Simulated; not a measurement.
# TeZr, r2SCAN: a self-consistent calculation at fixed positions

Program: an electronic-structure code (development build), plane waves with its own PAW datasets. The cell is a known structure type with other elements put in, at an estimated volume. It was generated, and needn't be a real material.

## Input

Lengths are in Å, energies in eV and positions fractional. Keys for the starting density, mixing and convergence are left out.

```yaml
crystal:
  lattice:
    - [0.0, 2.889018, 2.889018]
    - [2.889018, 0.0, 2.889018]
    - [2.889018, 2.889018, 0.0]
  atoms:
    - { symbol: Te, position: [0.5, 0.5, 0.5] }
    - { symbol: Zr, position: [0.0, 0.0, 0.0] }
kpoints:
  mp_grid: { grid: [5, 5, 5], shift: [0.0, 0.0, 0.0] }
magnetization:
  spin_polarized: false
scf:
  occupations: { method: fermi_dirac }
  lower_state_search: "off"
hamiltonian:
  pseudopotentials: { kind: paw }
  xc: r2scan
basis:
  ecutwfc: 500
```

## Result

- Free energy: -11191.1245 eV per cell, -5595.5622 eV per atom (its zero depends on the PAW datasets)
- Energy extrapolated to zero smearing: -11191.1078 eV per cell
- Valence electrons: 28
- k-points at the start of the run: 10
- Spin: not polarised

Electrons near each atom are the smooth valence density's integral over a sphere (radii in Å: Te 1.40, Zr 1.40). The spheres may overlap, only waves up to 11 Å⁻¹ are summed, and the values aren't ionic charges.

| Atom | Electrons |
|---|---|
| Te 1 | 14.42 |
| Zr 2 | 10.07 |

Long-wave Fourier components of the smooth valence density, as the integral over the cell of the density times exp(-iG·r), in electrons:

| h k l | d, Å | Re | Im |
|---|---|---|---|
| 0 0 1 | 3.336 | -3.65 | 0.00 |
| 0 1 0 | 3.336 | -3.65 | 0.00 |
| 1 0 0 | 3.336 | -3.65 | 0.00 |
| 1 1 1 | 3.336 | -3.65 | 0.00 |
| 0 1 1 | 2.889 | 14.7 | 0.00 |
| 1 0 1 | 2.889 | 14.7 | 0.00 |
| 1 1 0 | 2.889 | 14.7 | 0.00 |
| 0 1 -1 | 2.043 | 9.44 | 0.00 |
| 1 0 -1 | 2.043 | 9.44 | 0.00 |
| 1 1 2 | 2.043 | 9.44 | 0.00 |
| 1 2 1 | 2.043 | 9.44 | 0.00 |
| 1 -1 0 | 2.043 | 9.44 | 0.00 |
| 2 1 1 | 2.043 | 9.44 | 0.00 |
| 0 1 2 | 1.742 | -2.55 | 0.00 |

This state isn't known to be the ground state.
